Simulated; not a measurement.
# O8Lu2V2, PBE +U: a self-consistent calculation at fixed positions

Program: an electronic-structure code (development build), plane waves with its own PAW datasets. The cell matches entry 1527817 of the Crystallography Open Database, at 0.979 times its volume per atom.

## Input

Lengths are in Å, energies in eV and positions fractional. Keys for the starting density, mixing and convergence are left out.

```yaml
crystal:
  lattice:
    - [-3.47992898, 3.47992898, 3.07286169]
    - [3.47992898, -3.47992898, 3.07286169]
    - [3.47992898, 3.47992898, -3.07286169]
  atoms:
    - { symbol: O, position: [0.54, 0.35, 0.19] }
    - { symbol: O, position: [0.1, 0.41, 0.31] }
    - { symbol: O, position: [0.16, 0.35, 0.81] }
    - { symbol: O, position: [0.1, 0.79, 0.69] }
    - { symbol: O, position: [0.21, 0.9, 0.31] }
    - { symbol: O, position: [0.65, 0.46, 0.81] }
    - { symbol: O, position: [0.59, 0.9, 0.69] }
    - { symbol: O, position: [0.65, 0.84, 0.19] }
    - { symbol: Lu, position: [0.0, 0.0, 0.0] }
    - { symbol: Lu, position: [0.75, 0.25, 0.5] }
    - { symbol: V, position: [0.5, 0.5, 0.0] }
    - { symbol: V, position: [0.25, 0.75, 0.5] }
kpoints:
  mp_grid: { grid: [4, 4, 4], shift: [0.0, 0.0, 0.0] }
magnetization:
  spin_polarized: true
scf:
  occupations: { method: fermi_dirac }
hamiltonian:
  pseudopotentials: { kind: paw }
  xc: pbe
  hubbard:
    projectors: all-electron-ortho-atomic
    sites: [{ species: V, l: d, u: 3.48, j: 0.92 }]
basis:
  ecutwfc: 420
```

## Result

- Free energy: -39836.9981 eV per cell, -3319.7498 eV per atom (its zero depends on the PAW datasets)
- Energy extrapolated to zero smearing: -39836.9981 eV per cell
- Valence electrons: 124
- k-points at the start of the run: 13
- Spin: collinear, with every site's spin moment under 0.01 μB

Electrons near each atom are the smooth valence density's integral over a sphere (radii in Å: O 0.95, Lu 1.40, V 1.40). The spheres may overlap, only waves up to 11 Å⁻¹ are summed, and the values aren't ionic charges.

| Atom | Electrons |
|---|---|
| O 1 | 5.86 |
| O 2 | 5.86 |
| O 3 | 5.86 |
| O 4 | 5.86 |
| O 5 | 5.86 |
| O 6 | 5.86 |
| O 7 | 5.86 |
| O 8 | 5.86 |
| Lu 9 | 22.90 |
| Lu 10 | 22.90 |
| V 11 | 16.47 |
| V 12 | 16.47 |

Long-wave Fourier components of the smooth valence density, as its integral over the cell times exp(-iG·r), in electrons:

| h k l | d, Å | Re | Im |
|---|---|---|---|
| 0 1 0 | 4.607 | 7.20 | -7.20 |
| 0 1 -1 | 4.607 | 7.20 | 7.20 |
| 1 0 0 | 4.607 | 7.20 | 7.20 |
| 1 0 -1 | 4.607 | 7.20 | -7.20 |
| 1 -1 1 | 3.480 | 60.2 | 0.00 |
| 1 -1 -1 | 3.480 | 60.2 | 0.00 |
| 0 1 1 | 2.777 | 2.89 | 2.89 |
| 0 1 -2 | 2.777 | 2.89 | -2.89 |
| 1 0 1 | 2.777 | 2.89 | -2.89 |
| 1 0 -2 | 2.777 | 2.89 | 2.89 |
| 1 -2 0 | 2.777 | 2.89 | -2.89 |
| 1 -2 1 | 2.777 | 2.89 | 2.89 |
| 2 -1 -1 | 2.777 | 2.89 | 2.89 |
| 2 -1 0 | 2.777 | 2.89 | -2.89 |

This state isn't known to be the ground state.
